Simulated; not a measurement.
# Ir6Sn4B2, r2SCAN: a self-consistent calculation at fixed positions

Program: an electronic-structure code (development build), plane waves with its own PAW datasets. The cell is a crystal's, with a point defect. It was generated, and needn't be a real material.

## Input

Lengths are in Å, energies in eV and positions fractional. Keys for the starting density, mixing and convergence are left out.

```yaml
crystal:
  lattice:
    - [6.46851, -0.038659, -0.141826]
    - [-3.267735, 5.578923, 0.054044]
    - [-0.120351, -0.016529, 5.394111]
  atoms:
    - { symbol: Ir, position: [0.269101, 0.000308, 0.239977] }
    - { symbol: Ir, position: [0.762391, 0.743653, 0.738206] }
    - { symbol: Ir, position: [0.003417, 0.252733, 0.266117] }
    - { symbol: Ir, position: [0.253259, 0.977286, 0.747852] }
    - { symbol: Ir, position: [0.739656, 0.739884, 0.249484] }
    - { symbol: Ir, position: [0.991209, 0.247493, 0.726162] }
    - { symbol: Sn, position: [0.687793, 0.344213, 0.495912] }
    - { symbol: Sn, position: [0.013796, 0.623457, 0.996658] }
    - { symbol: Sn, position: [0.595622, 0.998073, 0.016488] }
    - { symbol: Sn, position: [0.409031, 0.411977, 0.988266] }
    - { symbol: B, position: [0.000282, 0.99698, 0.012978] }
    - { symbol: B, position: [0.005173, 0.996157, 0.514137] }
kpoints:
  mp_grid: { grid: [3, 3, 4], shift: [0.0, 0.5, 0.0] }
magnetization:
  spin_polarized: false
scf:
  occupations: { method: fermi_dirac }
  lower_state_search: "off"
hamiltonian:
  pseudopotentials: { kind: paw }
  xc: r2scan
basis:
  ecutwfc: 500
```

## Result

- Free energy: -96158.2015 eV per cell, -8013.1835 eV per atom (its zero depends on the PAW datasets)
- Energy extrapolated to zero smearing: -96158.1319 eV per cell
- Valence electrons: 164
- k-points at the start of the run: 19
- Spin: not polarised

Electrons near each atom are the smooth valence density's integral over a sphere (radii in Å: Ir 1.40, Sn 1.40, B 1.15). The spheres may overlap, only waves up to 11 Å⁻¹ are summed, and the values aren't ionic charges.

| Atom | Electrons |
|---|---|
| Ir 1 | 16.51 |
| Ir 2 | 16.58 |
| Ir 3 | 16.42 |
| Ir 4 | 16.51 |
| Ir 5 | 16.51 |
| Ir 6 | 16.45 |
| Sn 7 | 12.42 |
| Sn 8 | 12.81 |
| Sn 9 | 12.68 |
| Sn 10 | 12.56 |
| B 11 | 3.53 |
| B 12 | 3.68 |

Long-wave Fourier components of the smooth valence density, as its integral over the cell times exp(-iG·r), in electrons:

| h k l | d, Å | Re | Im |
|---|---|---|---|
| 1 -1 0 | 5.618 | 15.6 | -11.7 |
| 0 1 0 | 5.559 | 18.8 | -5.29 |
| 1 0 0 | 5.558 | 19.4 | 10.4 |
| 0 0 1 | 5.390 | 18.8 | -0.47 |
| 1 -1 -1 | 3.960 | -3.16 | 3.82 |
| 1 0 -1 | 3.952 | -6.44 | -14.7 |
| 0 1 -1 | 3.882 | 2.42 | 13.1 |
| 0 1 1 | 3.857 | -1.12 | 11.0 |
| 1 -1 1 | 3.823 | 0.88 | 4.41 |
| 1 0 1 | 3.792 | -5.36 | -7.54 |
| 1 -2 0 | 3.232 | -30.2 | -24.6 |
| 2 -1 0 | 3.232 | -20.1 | 27.3 |
| 1 1 0 | 3.198 | -18.4 | -25.9 |
| 2 -1 -1 | 2.827 | -18.7 | -17.2 |

This state isn't known to be the ground state.
